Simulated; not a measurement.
# NdSn6Nb6, PBE: a self-consistent calculation at fixed positions

Program: an electronic-structure code (development build), plane waves with its own PAW datasets. The cell is disordered. It was generated, and needn't be a real material.

## Input

Lengths are in Å, energies in eV and positions fractional. Keys for the starting density, mixing and convergence are left out.

```yaml
crystal:
  lattice:
    - [6.350482, 0.350764, 0.081744]
    - [-1.251558, 5.976932, -0.362902]
    - [-0.981106, -0.519376, 8.110199]
  atoms:
    - { symbol: Nd, position: [0.540622, 0.937374, 0.832321] }
    - { symbol: Sn, position: [0.79736, 0.691409, 0.605473] }
    - { symbol: Sn, position: [0.923382, 0.965399, 0.101817] }
    - { symbol: Sn, position: [0.412353, 0.776123, 0.364849] }
    - { symbol: Sn, position: [0.769408, 0.63852, 0.27408] }
    - { symbol: Sn, position: [0.116771, 0.97145, 0.509004] }
    - { symbol: Sn, position: [0.677546, 0.442457, 0.922106] }
    - { symbol: Nb, position: [0.109079, 0.169654, 0.839489] }
    - { symbol: Nb, position: [0.659035, 0.224773, 0.538242] }
    - { symbol: Nb, position: [0.109328, 0.418815, 0.183861] }
    - { symbol: Nb, position: [0.133755, 0.441652, 0.551939] }
    - { symbol: Nb, position: [0.507393, 0.214333, 0.179055] }
    - { symbol: Nb, position: [0.092581, 0.662573, 0.88654] }
kpoints:
  mp_grid: { grid: [3, 3, 3], shift: [0.5, 0.0, 0.0] }
magnetization:
  spin_polarized: false
scf:
  occupations: { method: fermi_dirac }
  lower_state_search: "off"
hamiltonian:
  pseudopotentials: { kind: paw }
  xc: pbe
basis:
  ecutwfc: 420
```

## Result

- Free energy: -70779.9156 eV per cell, -5444.6089 eV per atom (its zero depends on the PAW datasets)
- Energy extrapolated to zero smearing: -70779.4452 eV per cell
- Valence electrons: 176
- k-points at the start of the run: 14
- Spin: not polarised

Electrons near each atom are the smooth valence density's integral over a sphere (radii in Å: Nd 1.40, Sn 1.40, Nb 1.40). The spheres may overlap, only waves up to 11 Å⁻¹ are summed, and the values aren't ionic charges.

| Atom | Electrons |
|---|---|
| Nd 1 | 11.65 |
| Sn 2 | 12.58 |
| Sn 3 | 12.44 |
| Sn 4 | 12.41 |
| Sn 5 | 12.56 |
| Sn 6 | 12.42 |
| Sn 7 | 12.33 |
| Nb 8 | 11.15 |
| Nb 9 | 11.09 |
| Nb 10 | 11.26 |
| Nb 11 | 11.19 |
| Nb 12 | 11.15 |
| Nb 13 | 11.28 |

Long-wave Fourier components of the smooth valence density, as its integral over the cell times exp(-iG·r), in electrons:

| h k l | d, Å | Re | Im |
|---|---|---|---|
| 0 0 1 | 8.082 | -3.07 | -1.66 |
| 1 0 0 | 6.237 | 14.7 | 10.0 |
| 0 1 0 | 6.007 | -3.35 | 6.07 |
| 1 0 -1 | 5.272 | 1.69 | -1.91 |
| 0 1 -1 | 5.111 | -2.36 | -14.7 |
| 1 -1 0 | 4.730 | 0.81 | -12.8 |
| 1 0 1 | 4.660 | 2.55 | 10.6 |
| 0 1 1 | 4.576 | 1.74 | -5.06 |
| 1 -1 -1 | 4.093 | 0.88 | 3.32 |
| 1 -1 1 | 4.072 | 5.07 | -5.35 |
| 0 0 2 | 4.041 | 6.30 | 2.27 |
| 1 1 0 | 4.011 | -12.7 | -2.17 |
| 1 1 -1 | 3.844 | -1.68 | 9.93 |
| 1 0 -2 | 3.607 | 0.66 | 15.0 |

This state isn't known to be the ground state.
